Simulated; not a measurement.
# Si4Hf2, r2SCAN: a self-consistent calculation at fixed positions

Program: an electronic-structure code (development build), plane waves with its own PAW datasets. The cell is strained, with displaced atoms. It was generated, and needn't be a real material.

## Input

Lengths are in Å, energies in eV and positions fractional. Keys for the starting density, mixing and convergence are left out.

```yaml
crystal:
  lattice:
    - [3.551524, 0.043711, 0.08066]
    - [1.689043, -7.229086, 0.220586]
    - [-0.079979, 0.090091, -3.533339]
  atoms:
    - { symbol: Si, position: [0.370534, 0.149169, 0.761087] }
    - { symbol: Si, position: [0.557528, 0.881387, 0.194628] }
    - { symbol: Hf, position: [0.13025, 0.779361, 0.719711] }
    - { symbol: Hf, position: [0.922488, 0.211875, 0.208993] }
    - { symbol: Si, position: [0.706038, 0.496974, 0.744136] }
    - { symbol: Si, position: [0.259019, 0.480934, 0.257473] }
kpoints:
  mp_grid: { grid: [5, 3, 5], shift: [0.0, 0.0, 0.0] }
magnetization:
  spin_polarized: false
scf:
  occupations: { method: tetrahedron }
  lower_state_search: "off"
hamiltonian:
  pseudopotentials: { kind: paw }
  xc: r2scan
basis:
  ecutwfc: 500
```

## Result

- Free energy: -34023.4134 eV per cell, -5670.5689 eV per atom (its zero depends on the PAW datasets)
- Valence electrons: 68
- k-points at the start of the run: 38
- Spin: not polarised

Electrons near each atom are the smooth valence density's integral over a sphere (radii in Å: Si 1.40, Hf 1.40). The spheres may overlap, only waves up to 11 Å⁻¹ are summed, and the values aren't ionic charges.

| Atom | Electrons |
|---|---|
| Si 1 | 3.93 |
| Si 2 | 3.72 |
| Hf 3 | 24.35 |
| Hf 4 | 24.63 |
| Si 5 | 3.76 |
| Si 6 | 3.81 |

Long-wave Fourier components of the smooth valence density, as the integral over the cell of the density times exp(-iG·r), in electrons:

| h k l | d, Å | Re | Im |
|---|---|---|---|
| 0 1 0 | 7.242 | 7.94 | -0.59 |
| 0 2 0 | 3.621 | -32.7 | -1.44 |
| 0 0 1 | 3.527 | 1.83 | 0.32 |
| 1 0 0 | 3.467 | 26.8 | -5.65 |
| 1 1 0 | 3.425 | 26.0 | -4.41 |
| 0 1 -1 | 3.237 | 34.2 | -6.69 |
| 0 1 1 | 3.109 | -31.4 | -8.55 |
| 1 -1 0 | 2.895 | -14.1 | 2.82 |
| 1 2 0 | 2.824 | -16.8 | 1.67 |
| 0 2 -1 | 2.594 | 10.2 | -1.60 |
| 1 1 -1 | 2.530 | 18.2 | -7.60 |
| 1 0 -1 | 2.514 | -16.1 | 6.79 |
| 0 2 1 | 2.464 | -11.7 | -3.62 |
| 1 0 1 | 2.433 | 18.1 | 1.05 |

This state isn't known to be the ground state.
